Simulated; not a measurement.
# Pb2Te2C8, r2SCAN: a self-consistent calculation at fixed positions

Program: an electronic-structure code (development build), plane waves with its own PAW datasets. The cell is a known structure type with other elements put in, at an estimated volume. It was generated, and needn't be a real material.

## Input

Lengths are in Å, energies in eV and positions fractional. Keys for the starting density, mixing and convergence are left out.

```yaml
crystal:
  lattice:
    - [0.0, 4.965676, 0.0]
    - [5.43453, 0.0, 0.0]
    - [-1.708923, 2.482838, -5.959765]
  atoms:
    - { symbol: Pb, position: [0.74139, 0.25, 0.0] }
    - { symbol: Pb, position: [0.25861, 0.75, 0.0] }
    - { symbol: Te, position: [0.0, 0.5, 0.5] }
    - { symbol: Te, position: [0.5, 0.0, 0.5] }
    - { symbol: C, position: [0.0144, 0.4392, 0.2068] }
    - { symbol: C, position: [0.2212, 0.0608, 0.7932] }
    - { symbol: C, position: [0.9856, 0.5608, 0.7932] }
    - { symbol: C, position: [0.7788, 0.9392, 0.2068] }
    - { symbol: C, position: [0.7476, 0.8255, 0.6056] }
    - { symbol: C, position: [0.3532, 0.6745, 0.3944] }
    - { symbol: C, position: [0.2524, 0.1745, 0.3944] }
    - { symbol: C, position: [0.6468, 0.3255, 0.6056] }
kpoints:
  mp_grid: { grid: [4, 4, 3], shift: [0.0, 0.5, 0.5] }
magnetization:
  spin_polarized: false
scf:
  occupations: { method: fermi_dirac, width: 0.0533 }
  lower_state_search: "off"
hamiltonian:
  pseudopotentials: { kind: paw }
  xc: r2scan
basis:
  ecutwfc: 500
```

## Result

- Free energy: -39801.6556 eV per cell, -3316.8046 eV per atom (its zero depends on the PAW datasets)
- Energy extrapolated to zero smearing: -39801.6212 eV per cell
- Valence electrons: 92
- k-points at the start of the run: 24
- Spin: not polarised

Electrons near each atom are the smooth valence density's integral over a sphere (radii in Å: Pb 1.40, Te 1.40, C 1.06). The spheres may overlap, only waves up to 11 Å⁻¹ are summed, and the values aren't ionic charges.

| Atom | Electrons |
|---|---|
| Pb 1 | 12.01 |
| Pb 2 | 12.01 |
| Te 3 | 15.75 |
| Te 4 | 15.75 |
| C 5 | 3.70 |
| C 6 | 3.70 |
| C 7 | 3.70 |
| C 8 | 3.70 |
| C 9 | 3.80 |
| C 10 | 3.80 |
| C 11 | 3.80 |
| C 12 | 3.80 |

Long-wave Fourier components of the smooth valence density, as its integral over the cell times exp(-iG·r), in electrons:

| h k l | d, Å | Re | Im |
|---|---|---|---|
| 0 0 1 | 5.960 | -11.1 | 0.00 |
| 1 0 0 | 4.584 | 2.40 | 0.00 |
| 1 0 1 | 4.584 | 2.41 | 0.00 |
| 1 1 0 | 3.642 | -9.64 | 0.00 |
| 1 -1 1 | 3.642 | 9.64 | 0.00 |
| 1 1 1 | 3.277 | 35.5 | 0.00 |
| 1 -1 0 | 3.277 | -35.5 | 0.00 |
| 1 0 2 | 3.102 | 4.30 | 0.00 |
| 1 0 -1 | 3.102 | 4.29 | 0.00 |
| 0 0 2 | 2.980 | 27.6 | 0.00 |
| 1 1 -1 | 2.962 | 30.0 | 0.00 |
| 1 -1 2 | 2.962 | -30.0 | 0.00 |
| 0 2 -1 | 2.679 | -26.0 | 0.00 |
| 0 2 0 | 2.612 | 4.70 | 0.00 |

This state isn't known to be the ground state.
